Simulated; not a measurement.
# IrP, r2SCAN: a self-consistent calculation at fixed positions

Program: an electronic-structure code (development build), plane waves with its own PAW datasets. The cell is a known structure type with other elements put in, at an estimated volume. It was generated, and needn't be a real material.

## Input

Lengths are in Å, energies in eV and positions fractional. Keys for the starting density, mixing and convergence are left out.

```yaml
crystal:
  lattice:
    - [3.30957611, 0.0, 0.0]
    - [0.0, 3.30957611, 0.0]
    - [0.0, 0.0, 3.30957611]
  atoms:
    - { symbol: Ir, position: [0.0, 0.0, 0.0] }
    - { symbol: P, position: [0.5, 0.5, 0.5] }
kpoints:
  mp_grid: { grid: [5, 5, 5], shift: [0.5, 0.5, 0.5] }
magnetization:
  spin_polarized: false
scf:
  occupations: { method: fermi_dirac }
  lower_state_search: "off"
hamiltonian:
  pseudopotentials: { kind: paw }
  xc: r2scan
basis:
  ecutwfc: 500
```

## Result

- Free energy: -12706.0052 eV per cell, -6353.0026 eV per atom (its zero depends on the PAW datasets)
- Energy extrapolated to zero smearing: -12705.9470 eV per cell
- Valence electrons: 22
- k-points at the start of the run: 10
- Spin: not polarised

Electrons near each atom are the smooth valence density's integral over a sphere (radii in Å: Ir 1.40, P 1.39). The spheres may overlap, only waves up to 11 Å⁻¹ are summed, and the values aren't ionic charges.

| Atom | Electrons |
|---|---|
| Ir 1 | 15.56 |
| P 2 | 4.13 |

Long-wave Fourier components of the smooth valence density, as its integral over the cell times exp(-iG·r), in electrons:

| h k l | d, Å | Re | Im |
|---|---|---|---|
| 0 0 1 | 3.310 | 8.80 | 0.00 |
| 0 1 0 | 3.310 | 8.80 | 0.00 |
| 1 0 0 | 3.310 | 8.80 | 0.00 |
| 0 1 1 | 2.340 | 8.10 | 0.00 |
| 0 1 -1 | 2.340 | 8.10 | 0.00 |
| 1 0 1 | 2.340 | 8.10 | 0.00 |
| 1 0 -1 | 2.340 | 8.10 | 0.00 |
| 1 1 0 | 2.340 | 8.10 | 0.00 |
| 1 -1 0 | 2.340 | 8.10 | 0.00 |
| 1 1 1 | 1.911 | 5.07 | 0.00 |
| 1 1 -1 | 1.911 | 5.07 | 0.00 |
| 1 -1 1 | 1.911 | 5.07 | 0.00 |
| 1 -1 -1 | 1.911 | 5.07 | 0.00 |
| 0 0 2 | 1.655 | 3.71 | 0.00 |

This state isn't known to be the ground state.
